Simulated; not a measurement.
# F12Ta2Au, PBE: a self-consistent calculation at fixed positions

Program: an electronic-structure code (development build), plane waves with its own PAW datasets. The cell is a known structure type with other elements put in, at an estimated volume. It was generated, and needn't be a real material.

## Input

Lengths are in Å, energies in eV and positions fractional. Keys for the starting density, mixing and convergence are left out.

```yaml
crystal:
  lattice:
    - [8.980254, 0.0, 0.0]
    - [-1.332898, 2.853316, 4.472055]
    - [-0.137812, -2.573204, 4.472055]
  atoms:
    - { symbol: F, position: [0.1305, 0.73, 0.2429] }
    - { symbol: F, position: [0.8695, 0.27, 0.7571] }
    - { symbol: F, position: [0.2028, 0.2856, 0.628] }
    - { symbol: F, position: [0.7972, 0.7144, 0.372] }
    - { symbol: F, position: [0.436, 0.7349, 0.2823] }
    - { symbol: F, position: [0.564, 0.2651, 0.7177] }
    - { symbol: F, position: [0.3712, 0.2704, 0.2008] }
    - { symbol: F, position: [0.6288, 0.7296, 0.7992] }
    - { symbol: F, position: [0.081, 0.258, 0.1814] }
    - { symbol: F, position: [0.919, 0.742, 0.8186] }
    - { symbol: Ta, position: [0.2694, 0.5109, 0.2237] }
    - { symbol: Ta, position: [0.7306, 0.4891, 0.7763] }
    - { symbol: F, position: [0.2775, 0.7342, 0.8237] }
    - { symbol: F, position: [0.7225, 0.2658, 0.1763] }
    - { symbol: Au, position: [0.0, 0.0, 0.0] }
kpoints:
  mp_grid: { grid: [2, 4, 4], shift: [0.0, 0.0, 0.5] }
magnetization:
  spin_polarized: false
scf:
  occupations: { method: cold, width: 0.0868 }
  lower_state_search: "off"
hamiltonian:
  pseudopotentials: { kind: paw }
  xc: pbe
basis:
  ecutwfc: 420
```

## Result

- Free energy: -42720.6150 eV per cell, -2848.0410 eV per atom (its zero depends on the PAW datasets)
- Energy extrapolated to zero smearing: -42720.6056 eV per cell
- Valence electrons: 129
- k-points at the start of the run: 16
- Spin: not polarised

Electrons near each atom are the smooth valence density's integral over a sphere (radii in Å: F 0.96, Ta 1.40, Au 1.40). The spheres may overlap, only waves up to 11 Å⁻¹ are summed, and the values aren't ionic charges.

| Atom | Electrons |
|---|---|
| F 1 | 6.78 |
| F 2 | 6.78 |
| F 3 | 6.77 |
| F 4 | 6.77 |
| F 5 | 6.77 |
| F 6 | 6.77 |
| F 7 | 6.77 |
| F 8 | 6.77 |
| F 9 | 6.79 |
| F 10 | 6.79 |
| Ta 11 | 12.56 |
| Ta 12 | 12.56 |
| F 13 | 6.75 |
| F 14 | 6.75 |
| Au 15 | 17.95 |

Long-wave Fourier components of the smooth valence density, as its integral over the cell times exp(-iG·r), in electrons:

| h k l | d, Å | Re | Im |
|---|---|---|---|
| 1 0 0 | 8.668 | 15.7 | 0.00 |
| 0 1 0 | 4.704 | -12.1 | 0.00 |
| 1 -1 0 | 4.675 | 16.6 | 0.00 |
| 0 0 1 | 4.575 | 21.9 | 0.00 |
| 0 1 1 | 4.472 | 12.9 | 0.00 |
| 2 0 0 | 4.334 | -10.6 | 0.00 |
| 1 -1 -1 | 4.246 | -9.36 | 0.00 |
| 1 0 1 | 4.219 | -9.67 | 0.00 |
| 1 0 -1 | 3.892 | 38.4 | 0.00 |
| 1 1 1 | 3.749 | 37.1 | 0.00 |
| 1 1 0 | 3.746 | 15.9 | 0.00 |
| 2 -1 0 | 3.703 | 36.8 | 0.00 |
| 2 -1 -1 | 3.380 | 18.3 | 0.00 |
| 2 0 1 | 3.311 | 16.0 | 0.00 |

This state isn't known to be the ground state.
